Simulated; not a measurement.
# Yb4Mg2S8, a composed functional +U: a self-consistent calculation at fixed positions

Program: an electronic-structure code (development build), plane waves with its own PAW datasets. The cell is strained, with displaced atoms. It was generated, and needn't be a real material.

## Input

Lengths are in Å, energies in eV and positions fractional. Keys for the starting density, mixing and convergence are left out.

```yaml
crystal:
  lattice:
    - [-0.028253, 5.592386, 5.70746]
    - [5.229309, 0.230157, 5.449051]
    - [5.298867, 5.403534, 0.160599]
  atoms:
    - { symbol: Yb, position: [0.616392, 0.615068, 0.655322] }
    - { symbol: Yb, position: [0.129315, 0.627815, 0.635625] }
    - { symbol: Yb, position: [0.614665, 0.62651, 0.136799] }
    - { symbol: Yb, position: [0.63593, 0.1166, 0.606694] }
    - { symbol: Mg, position: [0.969935, 0.018157, 0.98444] }
    - { symbol: Mg, position: [0.274005, 0.254866, 0.230768] }
    - { symbol: S, position: [0.377454, 0.406159, 0.366214] }
    - { symbol: S, position: [0.383846, 0.854854, 0.897248] }
    - { symbol: S, position: [0.383013, 0.363175, 0.884675] }
    - { symbol: S, position: [0.900885, 0.384887, 0.837994] }
    - { symbol: S, position: [0.891218, 0.364269, 0.359474] }
    - { symbol: S, position: [0.848808, 0.899842, 0.870537] }
    - { symbol: S, position: [0.416827, 0.829868, 0.348776] }
    - { symbol: S, position: [0.884227, 0.849176, 0.381286] }
kpoints:
  mp_grid: { grid: [3, 3, 3], shift: [0.0, 0.0, 0.5] }
magnetization:
  spin_polarized: false
scf:
  occupations: { method: fermi_dirac }
hamiltonian:
  pseudopotentials: { kind: paw }
  xc: { exchange: { pbe: 0.85, rpw86: 0.15 }, correlation: lyp }
  hubbard: { projectors: atomic, sites: [{ species: Yb, l: f, u_eff: 5.26 }] }
basis:
  ecutwfc: 420
```

## Result

- Free energy: -66290.0803 eV per cell, -4735.0057 eV per atom (its zero depends on the PAW datasets)
- Energy extrapolated to zero smearing: -66289.8801 eV per cell
- Valence electrons: 164
- k-points at the start of the run: 14
- Spin: not polarised

Electrons near each atom are the smooth valence density's integral over a sphere (radii in Å: Yb 1.40, Mg 1.40, S 1.32). The spheres may overlap, only waves up to 11 Å⁻¹ are summed, and the values aren't ionic charges.

| Atom | Electrons |
|---|---|
| Yb 1 | 22.21 |
| Yb 2 | 22.20 |
| Yb 3 | 22.52 |
| Yb 4 | 22.20 |
| Mg 5 | 9.30 |
| Mg 6 | 9.29 |
| S 7 | 5.47 |
| S 8 | 5.42 |
| S 9 | 5.52 |
| S 10 | 5.49 |
| S 11 | 5.32 |
| S 12 | 5.47 |
| S 13 | 5.62 |
| S 14 | 5.41 |

Eigenvalues of the Hubbard occupation matrices (for one spin):

- Yb 1 4f: 0.93 0.96 0.97 0.99 1.00 1.00 1.00
- Yb 2 4f: 0.93 0.96 0.97 0.99 1.00 1.00 1.00
- Yb 3 4f: 0.92 0.94 0.97 0.99 1.00 1.00 1.00
- Yb 4 4f: 0.94 0.95 0.97 1.00 1.00 1.00 1.00

Long-wave Fourier components of the smooth valence density, as its integral over the cell times exp(-iG·r), in electrons:

| h k l | d, Å | Re | Im |
|---|---|---|---|
| 1 0 0 | 6.391 | -25.0 | 22.9 |
| 1 1 1 | 6.348 | -21.8 | -22.1 |
| 0 0 1 | 6.110 | -18.2 | 22.1 |
| 0 1 0 | 6.004 | -23.4 | 22.3 |
| 1 1 0 | 5.485 | 4.52 | 2.35 |
| 1 0 1 | 5.371 | -3.00 | 2.79 |
| 0 1 1 | 5.277 | -2.00 | -0.67 |
| 2 1 1 | 3.994 | 15.3 | 4.93 |
| 1 0 -1 | 3.839 | 14.0 | -5.94 |
| 1 1 2 | 3.781 | 14.7 | 12.2 |
| 1 2 1 | 3.768 | 15.9 | -3.87 |
| 1 -1 0 | 3.748 | 15.5 | 9.22 |
| 0 1 -1 | 3.698 | 14.4 | 1.31 |
| 2 1 0 | 3.377 | 28.6 | 35.8 |

This state isn't known to be the ground state.
